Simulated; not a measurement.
# O4Mn2Li2, r2SCAN: a self-consistent calculation at fixed positions

Program: an electronic-structure code (development build), plane waves with its own PAW datasets. The cell is a known structure type with other elements put in, at an estimated volume. It was generated, and needn't be a real material.

## Input

Lengths are in Å, energies in eV and positions fractional. Keys for the starting density, mixing and convergence are left out.

```yaml
crystal:
  lattice:
    - [5.59736478, 0.0, 0.0]
    - [-1.39934119, 2.42373104, 0.0]
    - [-1.39934119, 0.80791035, 4.63547114]
  atoms:
    - { symbol: O, position: [0.12085, 0.7583, 0.7251] }
    - { symbol: O, position: [0.62085, 0.7583, 0.7251] }
    - { symbol: O, position: [0.37915, 0.2417, 0.2749] }
    - { symbol: O, position: [0.87915, 0.2417, 0.2749] }
    - { symbol: Mn, position: [0.25, 0.5, 0.5] }
    - { symbol: Mn, position: [0.75, 0.5, 0.5] }
    - { symbol: Li, position: [0.0, 0.0, 0.0] }
    - { symbol: Li, position: [0.5, 0.0, 0.0] }
kpoints:
  mp_grid: { grid: [4, 7, 4], shift: [0.5, 0.5, 0.5] }
magnetization:
  spin_polarized: true
scf:
  occupations: { method: gaussian, width: 0.088 }
hamiltonian:
  pseudopotentials: { kind: paw }
  xc: r2scan
basis:
  ecutwfc: 500
```

## Result

- Free energy: -10498.4231 eV per cell, -1312.3029 eV per atom (its zero depends on the PAW datasets)
- Energy extrapolated to zero smearing: -10498.4187 eV per cell
- Valence electrons: 60
- k-points at the start of the run: 56
- Spin: collinear
- Total spin moment of the cell: about 4.0 μB

Electrons near each atom are the smooth valence density's integral over a sphere (radii in Å: O 0.95, Mn 1.40, Li 1.40). The spheres may overlap, only waves up to 11 Å⁻¹ are summed, and the values aren't ionic charges. The spin moments are the program's own, from other spheres that don't overlap.

| Atom | Electrons | Spin moment, μB |
|---|---|---|
| O 1 | 5.85 | 0.05 |
| O 2 | 5.85 | 0.05 |
| O 3 | 5.85 | 0.05 |
| O 4 | 5.85 | 0.05 |
| Mn 5 | 15.94 | 1.70 |
| Mn 6 | 15.94 | 1.70 |
| Li 7 | 3.69 | 0.00 |
| Li 8 | 3.69 | 0.00 |

Long-wave Fourier components of the smooth valence density, as the integral over the cell of the density times exp(-iG·r), in electrons:

| h k l | d, Å | Re | Im |
|---|---|---|---|
| 0 0 1 | 4.636 | -23.7 | 0.00 |
| 0 1 0 | 2.388 | -13.6 | 0.00 |
| 2 -1 -1 | 2.388 | -13.6 | 0.00 |
| 2 0 0 | 2.388 | -13.5 | 0.00 |
| 0 0 2 | 2.318 | 6.58 | 0.00 |
| 0 1 1 | 2.289 | 5.94 | 0.00 |
| 2 -1 0 | 2.289 | 5.94 | 0.00 |
| 2 0 -1 | 2.289 | 5.92 | 0.00 |
| 2 -1 -2 | 1.988 | 29.8 | 0.00 |
| 0 1 -1 | 1.988 | 29.8 | 0.00 |
| 2 0 1 | 1.988 | 29.7 | 0.00 |
| 0 1 2 | 1.827 | -8.12 | 0.00 |
| 2 -1 1 | 1.827 | -8.11 | 0.00 |
| 2 0 -2 | 1.827 | -8.09 | 0.00 |

This state isn't known to be the ground state.
